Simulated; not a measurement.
# O4F4In4, r2SCAN: a self-consistent calculation at fixed positions

Program: an electronic-structure code (development build), plane waves with its own PAW datasets. The cell is strained, with displaced atoms. It was generated, and needn't be a real material.

## Input

Lengths are in Å, energies in eV and positions fractional. Keys for the starting density, mixing and convergence are left out.

```yaml
crystal:
  lattice:
    - [-4.13123, -0.128255, 3.580151]
    - [4.101202, 0.180813, 3.544505]
    - [0.173364, 5.091786, 3.600357]
  atoms:
    - { symbol: O, position: [0.763919, 0.999022, 0.517006] }
    - { symbol: O, position: [0.051685, 0.286288, 0.92715] }
    - { symbol: O, position: [0.28822, 0.005313, 0.457224] }
    - { symbol: O, position: [0.983676, 0.68621, 0.045989] }
    - { symbol: F, position: [0.483132, 0.506018, 0.974171] }
    - { symbol: F, position: [0.018207, 0.476796, 0.529068] }
    - { symbol: F, position: [0.491896, 0.478622, 0.496088] }
    - { symbol: F, position: [0.512784, 0.987735, 0.010489] }
    - { symbol: In, position: [0.673079, 0.292135, 0.259327] }
    - { symbol: In, position: [0.10101, 0.935446, 0.234545] }
    - { symbol: In, position: [0.340789, 0.682133, 0.732296] }
    - { symbol: In, position: [0.926525, 0.085426, 0.728785] }
kpoints:
  mp_grid: { grid: [4, 4, 4], shift: [0.5, 0.0, 0.5] }
magnetization:
  spin_polarized: false
scf:
  occupations: { method: fermi_dirac }
  lower_state_search: "off"
hamiltonian:
  pseudopotentials: { kind: paw }
  xc: r2scan
basis:
  ecutwfc: 500
```

## Result

- Free energy: -27963.6184 eV per cell, -2330.3015 eV per atom (its zero depends on the PAW datasets)
- Energy extrapolated to zero smearing: -27963.6184 eV per cell
- Valence electrons: 104
- k-points at the start of the run: 32
- Spin: not polarised

Electrons near each atom are the smooth valence density's integral over a sphere (radii in Å: O 0.95, F 0.96, In 1.40). The spheres may overlap, only waves up to 11 Å⁻¹ are summed, and the values aren't ionic charges.

| Atom | Electrons |
|---|---|
| O 1 | 5.84 |
| O 2 | 5.76 |
| O 3 | 5.83 |
| O 4 | 5.69 |
| F 5 | 6.81 |
| F 6 | 6.86 |
| F 7 | 6.75 |
| F 8 | 6.76 |
| In 9 | 11.76 |
| In 10 | 11.44 |
| In 11 | 11.97 |
| In 12 | 11.93 |

Long-wave Fourier components of the smooth valence density, as its integral over the cell times exp(-iG·r), in electrons:

| h k l | d, Å | Re | Im |
|---|---|---|---|
| 0 0 1 | 5.054 | -2.59 | 1.55 |
| 0 1 1 | 4.856 | -6.61 | -2.06 |
| 1 0 0 | 4.844 | 3.92 | -3.33 |
| 1 0 1 | 4.695 | 4.66 | 0.80 |
| 0 1 0 | 4.620 | 5.57 | -3.17 |
| 1 -1 0 | 4.107 | -3.49 | 4.55 |
| 1 1 1 | 3.562 | -2.55 | -0.18 |
| 1 -1 -1 | 3.311 | 31.3 | -4.49 |
| 1 -1 1 | 3.077 | -29.9 | 1.28 |
| 0 1 2 | 2.933 | -4.41 | -0.71 |
| 1 1 2 | 2.933 | -25.1 | 3.65 |
| 1 0 -1 | 2.909 | -5.91 | -2.50 |
| 1 1 0 | 2.891 | 23.3 | -0.23 |
| 1 0 2 | 2.813 | -7.30 | -5.33 |

This state isn't known to be the ground state.
